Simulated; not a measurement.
# Sc4Ga4Sn2, r2SCAN: a self-consistent calculation at fixed positions

Program: an electronic-structure code (development build), plane waves with its own PAW datasets. The cell is a slab in vacuum. It was generated, and needn't be a real material.

## Input

Lengths are in Å, energies in eV and positions fractional. Keys for the starting density, mixing and convergence are left out.

```yaml
crystal:
  lattice:
    - [7.591462, 0.0, 0.0]
    - [-0.049927, 8.397192, 0.0]
    - [0.0, 0.0, 13.012109]
  atoms:
    - { symbol: Sc, position: [0.157622, 0.503378, 0.224389] }
    - { symbol: Sc, position: [0.299315, 0.112509, 0.054145] }
    - { symbol: Sc, position: [0.816816, 0.175471, 0.103443] }
    - { symbol: Sc, position: [0.657296, 0.649061, 0.23238] }
    - { symbol: Ga, position: [0.378736, 0.793645, 0.111277] }
    - { symbol: Ga, position: [0.09606, 0.364434, 0.001263] }
    - { symbol: Ga, position: [0.601479, 0.948373, 0.192576] }
    - { symbol: Ga, position: [0.888181, 0.565503, 0.060157] }
    - { symbol: Sn, position: [0.970614, 0.906276, 0.147311] }
    - { symbol: Sn, position: [0.508022, 0.469483, 0.022654] }
kpoints:
  mp_grid: { grid: [3, 2, 1], shift: [0.0, 0.0, 0.0] }
magnetization:
  spin_polarized: false
scf:
  occupations: { method: fermi_dirac }
  lower_state_search: "off"
hamiltonian:
  pseudopotentials: { kind: paw }
  xc: r2scan
basis:
  ecutwfc: 500
```

## Result

- Free energy: -35794.0116 eV per cell, -3579.4012 eV per atom (its zero depends on the PAW datasets)
- Energy extrapolated to zero smearing: -35793.8339 eV per cell
- Valence electrons: 124
- k-points at the start of the run: 4
- Spin: not polarised

Electrons near each atom are the smooth valence density's integral over a sphere (radii in Å: Sc 1.40, Ga 1.40, Sn 1.40). The spheres may overlap, only waves up to 11 Å⁻¹ are summed, and the values aren't ionic charges.

| Atom | Electrons |
|---|---|
| Sc 1 | 9.17 |
| Sc 2 | 9.25 |
| Sc 3 | 9.35 |
| Sc 4 | 9.34 |
| Ga 5 | 11.93 |
| Ga 6 | 11.94 |
| Ga 7 | 12.11 |
| Ga 8 | 11.89 |
| Sn 9 | 12.23 |
| Sn 10 | 12.08 |

Long-wave Fourier components of the smooth valence density, as its integral over the cell times exp(-iG·r), in electrons:

| h k l | d, Å | Re | Im |
|---|---|---|---|
| 0 0 1 | 13.012 | 81.6 | -68.3 |
| 0 1 0 | 8.397 | -9.92 | 9.00 |
| 1 0 0 | 7.591 | 1.53 | 2.45 |
| 0 1 1 | 7.056 | 8.90 | -9.75 |
| 0 1 -1 | 7.056 | -28.2 | 1.17 |
| 1 0 1 | 6.557 | 12.3 | -1.47 |
| 1 0 -1 | 6.557 | -4.26 | -5.31 |
| 0 0 2 | 6.506 | 13.6 | -63.6 |
| 1 -1 0 | 5.648 | 0.96 | 14.7 |
| 1 1 0 | 5.615 | -14.2 | -7.99 |
| 1 -1 1 | 5.181 | 13.5 | 6.03 |
| 1 -1 -1 | 5.181 | -11.9 | 0.48 |
| 1 1 1 | 5.155 | -5.86 | -2.16 |
| 1 1 -1 | 5.155 | -5.97 | -16.9 |

This state isn't known to be the ground state.
